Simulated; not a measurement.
# Ni2O6Bi2, LDA +U: a self-consistent calculation at fixed positions

Program: an electronic-structure code (development build), plane waves with its own PAW datasets. The cell is a known structure type with other elements put in, at an estimated volume. It was generated, and needn't be a real material.

## Input

Lengths are in Å, energies in eV and positions fractional. Keys for the starting density, mixing and convergence are left out.

```yaml
crystal:
  lattice:
    - [0.0, 3.93133243, 3.93133243]
    - [3.93133243, 0.0, 3.93133243]
    - [3.93133243, 3.93133243, 0.0]
  atoms:
    - { symbol: Ni, position: [0.0, 0.0, 0.0], spin: 3.0 }
    - { symbol: Ni, position: [0.5, 0.5, 0.5], spin: -3.0 }
    - { symbol: O, position: [0.75, 0.25, 0.25] }
    - { symbol: O, position: [0.25, 0.75, 0.75] }
    - { symbol: O, position: [0.25, 0.75, 0.25] }
    - { symbol: O, position: [0.75, 0.25, 0.75] }
    - { symbol: O, position: [0.25, 0.25, 0.75] }
    - { symbol: O, position: [0.75, 0.75, 0.25] }
    - { symbol: Bi, position: [0.25, 0.25, 0.25] }
    - { symbol: Bi, position: [0.75, 0.75, 0.75] }
kpoints:
  mp_grid: { grid: [4, 4, 4], shift: [0.0, 0.0, 0.0] }
magnetization:
  spin_polarized: true
scf:
  occupations: { method: gaussian, width: 0.0212 }
hamiltonian:
  pseudopotentials: { kind: paw }
  xc: lda
  hubbard:
    projectors: all-electron-ortho-atomic
    sites: [{ species: Ni, l: d, u_eff: 6.2 }]
basis:
  ecutwfc: 420
```

## Result

- Free energy: -39037.7113 eV per cell, -3903.7711 eV per atom (its zero depends on the PAW datasets)
- Energy extrapolated to zero smearing: -39037.7103 eV per cell
- Valence electrons: 102
- k-points at the start of the run: 8
- Spin: collinear
- Total spin moment of the cell: about -2.0 μB

Electrons near each atom are the smooth valence density's integral over a sphere (radii in Å: Ni 1.38, O 0.95, Bi 1.40). The spheres may overlap, only waves up to 11 Å⁻¹ are summed, and the values aren't ionic charges. The spin moments are the program's own, from other spheres that don't overlap.

| Atom | Electrons | Spin moment, μB |
|---|---|---|
| Ni 1 | 18.24 | -1.28 |
| Ni 2 | 18.24 | -1.28 |
| O 3 | 5.55 | 0.11 |
| O 4 | 5.55 | 0.11 |
| O 5 | 5.55 | 0.11 |
| O 6 | 5.55 | 0.11 |
| O 7 | 5.55 | 0.11 |
| O 8 | 5.55 | 0.11 |
| Bi 9 | 12.34 | -0.01 |
| Bi 10 | 12.34 | -0.01 |

Long-wave Fourier components of the smooth valence density, as the integral over the cell of the density times exp(-iG·r), in electrons:

| h k l | d, Å | Re | Im |
|---|---|---|---|
| 0 1 1 | 3.931 | 20.3 | 0.00 |
| 1 0 1 | 3.931 | 20.3 | 0.00 |
| 1 1 0 | 3.931 | 20.3 | 0.00 |
| 0 1 -1 | 2.780 | 31.7 | 0.00 |
| 1 0 -1 | 2.780 | 31.7 | 0.00 |
| 1 1 2 | 2.780 | 31.7 | 0.00 |
| 1 2 1 | 2.780 | 31.7 | 0.00 |
| 1 -1 0 | 2.780 | 31.7 | 0.00 |
| 2 1 1 | 2.780 | 31.7 | 0.00 |
| 0 0 2 | 2.270 | -8.94 | 0.00 |
| 0 2 0 | 2.270 | -8.94 | 0.00 |
| 2 0 0 | 2.270 | -8.94 | 0.00 |
| 2 2 2 | 2.270 | -8.94 | 0.00 |
| 0 2 2 | 1.966 | 46.4 | 0.00 |

This state isn't known to be the ground state.
